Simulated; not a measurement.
# S4CrIn2, r2SCAN +U: a self-consistent calculation at fixed positions

Program: an electronic-structure code (development build), plane waves with its own PAW datasets. The cell is a known structure type with other elements put in, at an estimated volume. It was generated, and needn't be a real material.

## Input

Lengths are in Å, energies in eV and positions fractional. Keys for the starting density, mixing and convergence are left out.

```yaml
crystal:
  lattice:
    - [3.87380255, 0.0, 0.0]
    - [-1.93690178, 3.35481355, 0.0]
    - [-1.93690178, 1.11827152, 12.42970443]
  atoms:
    - { symbol: S, position: [0.459, 0.541, 0.377] }
    - { symbol: S, position: [0.294, 0.706, 0.882] }
    - { symbol: S, position: [0.872, 0.128, 0.616] }
    - { symbol: S, position: [0.04, 0.96, 0.12] }
    - { symbol: Cr, position: [0.396, 0.604, 0.188] }
    - { symbol: In, position: [0.166, 0.834, 0.498] }
    - { symbol: In, position: [0.937, 0.063, 0.811] }
kpoints:
  mp_grid: { grid: [5, 5, 2], shift: [0.0, 0.0, 0.5] }
magnetization:
  spin_polarized: true
scf:
  occupations: { method: fermi_dirac }
hamiltonian:
  pseudopotentials: { kind: paw }
  xc: r2scan
  hubbard:
    projectors: all-electron-ortho-atomic
    sites: [{ species: Cr, l: d, u_eff: 5.65 }]
basis:
  ecutwfc: 500
```

## Result

- Free energy: -18231.9241 eV per cell, -2604.5606 eV per atom (its zero depends on the PAW datasets)
- Energy extrapolated to zero smearing: -18231.9079 eV per cell
- Valence electrons: 64
- k-points at the start of the run: 15
- Spin: collinear
- Total spin moment of the cell: about 3.9 μB

Electrons near each atom are the smooth valence density's integral over a sphere (radii in Å: S 1.32, Cr 1.40, In 1.40). The spheres may overlap, only waves up to 11 Å⁻¹ are summed, and the values aren't ionic charges. The spin moments are the program's own, from other spheres that don't overlap.

| Atom | Electrons | Spin moment, μB |
|---|---|---|
| S 1 | 5.35 | -0.03 |
| S 2 | 5.46 | 0.00 |
| S 3 | 5.41 | 0.02 |
| S 4 | 5.38 | -0.36 |
| Cr 5 | 13.21 | 3.58 |
| In 6 | 11.30 | 0.03 |
| In 7 | 11.64 | 0.00 |

Eigenvalues of the Hubbard occupation matrices (spin up; spin down):

- Cr 5 3d: 0.80 0.80 0.95 0.97 0.97; 0.03 0.03 0.06 0.06 0.06

Long-wave Fourier components of the smooth valence density, as its integral over the cell times exp(-iG·r), in electrons:

| h k l | d, Å | Re | Im |
|---|---|---|---|
| 0 0 1 | 12.430 | -2.59 | -1.51 |
| 0 0 2 | 6.215 | -4.29 | -0.94 |
| 0 0 3 | 4.143 | -27.9 | 0.40 |
| 1 0 0 | 3.341 | 5.10 | -12.4 |
| 0 1 0 | 3.341 | 5.10 | 12.4 |
| 1 -1 -1 | 3.341 | 5.10 | 12.4 |
| 1 0 -1 | 3.302 | 6.93 | -13.0 |
| 1 -1 0 | 3.302 | 6.93 | 13.0 |
| 0 1 1 | 3.302 | 6.93 | 13.0 |
| 1 0 1 | 3.157 | -11.0 | 16.7 |
| 1 -1 -2 | 3.157 | -11.0 | -16.7 |
| 0 1 -1 | 3.157 | -11.0 | -16.7 |
| 0 0 4 | 3.107 | -2.90 | 1.85 |
| 0 1 2 | 3.059 | 5.63 | 7.01 |

This state isn't known to be the ground state.
